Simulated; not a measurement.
# Cu2La, PBE: a self-consistent calculation at fixed positions

Program: an electronic-structure code (development build), plane waves with its own PAW datasets. The cell matches entry 2310318 of the Crystallography Open Database, at 1.027 times its volume per atom.

## Input

Lengths are in Å, energies in eV and positions fractional. Keys for the starting density, mixing and convergence are left out.

```yaml
crystal:
  lattice:
    - [4.384834, 0.0, 0.0]
    - [-2.192417, 3.797381, 0.0]
    - [0.0, 0.0, 3.841018]
  atoms:
    - { symbol: Cu, position: [0.3333, 0.6667, 0.5] }
    - { symbol: Cu, position: [0.6666, 0.3333, 0.5] }
    - { symbol: La, position: [0.0, 0.0, 0.0] }
kpoints:
  mp_grid: { grid: [5, 5, 5], shift: [0.0, 0.0, 0.5] }
magnetization:
  spin_polarized: false
scf:
  occupations: { method: fermi_dirac }
  lower_state_search: "off"
hamiltonian:
  pseudopotentials: { kind: paw }
  xc: pbe
basis:
  ecutwfc: 420
```

## Result

- Free energy: -19501.1585 eV per cell, -6500.3862 eV per atom (its zero depends on the PAW datasets)
- Energy extrapolated to zero smearing: -19501.1279 eV per cell
- Valence electrons: 49
- k-points at the start of the run: 27
- Spin: not polarised

Electrons near each atom are the smooth valence density's integral over a sphere (radii in Å: Cu 1.40, La 1.40). The spheres may overlap, only waves up to 11 Å⁻¹ are summed, and the values aren't ionic charges.

| Atom | Electrons |
|---|---|
| Cu 1 | 18.55 |
| Cu 2 | 18.55 |
| La 3 | 8.30 |

Long-wave Fourier components of the smooth valence density, as its integral over the cell times exp(-iG·r), in electrons:

| h k l | d, Å | Re | Im |
|---|---|---|---|
| 0 0 1 | 3.841 | -26.4 | 0.00 |
| 0 1 0 | 3.797 | -10.4 | 0.00 |
| 1 0 0 | 3.797 | -10.4 | -0.01 |
| 1 -1 0 | 3.797 | -10.4 | -0.01 |
| 0 1 1 | 2.700 | 17.1 | 0.00 |
| 0 1 -1 | 2.700 | 17.1 | 0.00 |
| 1 0 1 | 2.700 | 17.1 | 0.00 |
| 1 0 -1 | 2.700 | 17.1 | 0.00 |
| 1 -1 1 | 2.700 | 17.1 | 0.00 |
| 1 -1 -1 | 2.700 | 17.1 | 0.00 |
| 1 1 0 | 2.192 | 26.2 | 0.01 |
| 1 -2 0 | 2.192 | 26.2 | 0.01 |
| 2 -1 0 | 2.192 | 26.2 | 0.02 |
| 0 0 2 | 1.921 | 23.1 | 0.00 |

This state isn't known to be the ground state.
